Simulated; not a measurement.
# Au2Pb2S2, PBE: a self-consistent calculation at fixed positions

Program: an electronic-structure code (development build), plane waves with its own PAW datasets. The cell is a known structure type with other elements put in, at an estimated volume. It was generated, and needn't be a real material.

## Input

Lengths are in Å, energies in eV and positions fractional. Keys for the starting density, mixing and convergence are left out.

```yaml
crystal:
  lattice:
    - [3.195637, 3.925987, 0.0]
    - [3.195637, -3.925987, 0.0]
    - [0.0, 0.0, -6.355463]
  atoms:
    - { symbol: Au, position: [0.0, 0.0, 0.0] }
    - { symbol: Au, position: [0.0, 0.0, 0.5] }
    - { symbol: Pb, position: [0.369, 0.631, 0.75] }
    - { symbol: Pb, position: [0.631, 0.369, 0.25] }
    - { symbol: S, position: [0.7933, 0.2067, 0.75] }
    - { symbol: S, position: [0.2067, 0.7933, 0.25] }
kpoints:
  mp_grid: { grid: [4, 4, 3], shift: [0.5, 0.5, 0.0] }
magnetization:
  spin_polarized: false
scf:
  occupations: { method: fermi_dirac }
  lower_state_search: "off"
hamiltonian:
  pseudopotentials: { kind: paw }
  xc: pbe
basis:
  ecutwfc: 420
```

## Result

- Free energy: -51916.1908 eV per cell, -8652.6985 eV per atom (its zero depends on the PAW datasets)
- Energy extrapolated to zero smearing: -51916.1579 eV per cell
- Valence electrons: 78
- k-points at the start of the run: 12
- Spin: not polarised

Electrons near each atom are the smooth valence density's integral over a sphere (radii in Å: Au 1.40, Pb 1.40, S 1.32). The spheres may overlap, only waves up to 11 Å⁻¹ are summed, and the values aren't ionic charges.

| Atom | Electrons |
|---|---|
| Au 1 | 18.00 |
| Au 2 | 18.00 |
| Pb 3 | 11.80 |
| Pb 4 | 11.80 |
| S 5 | 5.48 |
| S 6 | 5.48 |

Long-wave Fourier components of the smooth valence density, as its integral over the cell times exp(-iG·r), in electrons:

| h k l | d, Å | Re | Im |
|---|---|---|---|
| 0 1 0 | 4.957 | 19.2 | 0.00 |
| 1 0 0 | 4.957 | 19.2 | 0.00 |
| 1 -1 0 | 3.926 | 20.5 | 0.00 |
| 1 0 1 | 3.909 | 6.53 | 0.00 |
| 1 0 -1 | 3.909 | -6.53 | 0.00 |
| 0 1 1 | 3.909 | -6.53 | 0.00 |
| 0 1 -1 | 3.909 | 6.53 | 0.00 |
| 1 -1 1 | 3.340 | -19.4 | 0.00 |
| 1 -1 -1 | 3.340 | 19.4 | 0.00 |
| 1 1 0 | 3.196 | 46.1 | 0.00 |
| 0 0 2 | 3.178 | 3.19 | 0.00 |
| 0 1 2 | 2.675 | 28.7 | 0.00 |
| 0 1 -2 | 2.675 | 28.7 | 0.00 |
| 1 0 2 | 2.675 | 28.7 | 0.00 |

This state isn't known to be the ground state.
